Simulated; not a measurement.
# DyBrBi2O4, a composed functional: a self-consistent calculation at fixed positions

Program: an electronic-structure code (development build), plane waves with its own PAW datasets. The cell is strained, with displaced atoms. It was generated, and needn't be a real material.

## Input

Lengths are in Å, energies in eV and positions fractional. Keys for the starting density, mixing and convergence are left out.

```yaml
crystal:
  lattice:
    - [3.939819, -0.076888, -0.010071]
    - [-0.076888, 3.936681, -0.019458]
    - [-0.023781, -0.045946, 9.254662]
  atoms:
    - { symbol: Dy, position: [0.007003, 0.005124, 1.1e-05] }
    - { symbol: Br, position: [0.000608, 0.991026, 0.497067] }
    - { symbol: Bi, position: [0.518746, 0.487722, 0.724087] }
    - { symbol: Bi, position: [0.500478, 0.509115, 0.271497] }
    - { symbol: O, position: [0.517314, 0.006002, 0.849385] }
    - { symbol: O, position: [0.979341, 0.496936, 0.856292] }
    - { symbol: O, position: [0.507241, 0.014471, 0.147151] }
    - { symbol: O, position: [0.006141, 0.514922, 0.149682] }
kpoints:
  mp_grid: { grid: [5, 5, 2], shift: [0.0, 0.5, 0.5] }
magnetization:
  spin_polarized: false
scf:
  occupations: { method: fermi_dirac }
  lower_state_search: standard
hamiltonian:
  pseudopotentials: { kind: paw }
  xc: { exchange: r2scan, correlation: pbesol }
basis:
  ecutwfc: 500
```

## Result

- Free energy: -40561.8732 eV per cell, -5070.2342 eV per atom (its zero depends on the PAW datasets)
- Energy extrapolated to zero smearing: -40561.7465 eV per cell
- Valence electrons: 81
- k-points at the start of the run: 25
- Spin: not polarised

Electrons near each atom are the smooth valence density's integral over a sphere (radii in Å: Dy 1.40, Br 1.40, Bi 1.40, O 0.95). The spheres may overlap, only waves up to 11 Å⁻¹ are summed, and the values aren't ionic charges.

| Atom | Electrons |
|---|---|
| Dy 1 | 17.75 |
| Br 2 | 6.12 |
| Bi 3 | 12.61 |
| Bi 4 | 12.62 |
| O 5 | 5.71 |
| O 6 | 5.71 |
| O 7 | 5.72 |
| O 8 | 5.72 |

Long-wave Fourier components of the smooth valence density, as the integral over the cell of the density times exp(-iG·r), in electrons:

| h k l | d, Å | Re | Im |
|---|---|---|---|
| 0 0 1 | 9.254 | 22.3 | -0.24 |
| 0 0 2 | 4.627 | -6.20 | -0.34 |
| 1 0 0 | 3.938 | -0.56 | 1.78 |
| 0 1 0 | 3.934 | -0.56 | -0.70 |
| 0 1 -1 | 3.634 | 11.6 | -0.97 |
| 1 0 -1 | 3.630 | 15.2 | 0.14 |
| 1 0 1 | 3.616 | 11.3 | -0.20 |
| 0 1 1 | 3.608 | 14.5 | -0.65 |
| 0 0 3 | 3.085 | -0.58 | 0.33 |
| 0 1 -2 | 3.012 | 30.3 | -0.41 |
| 1 0 -2 | 3.007 | 31.4 | -2.37 |
| 1 0 2 | 2.991 | 29.7 | -1.09 |
| 0 1 2 | 2.982 | 29.9 | 0.28 |
| 1 -1 0 | 2.839 | 11.7 | -1.93 |

This state isn't known to be the ground state. Spin polarisation was switched off, and a magnetic state may lie much lower.
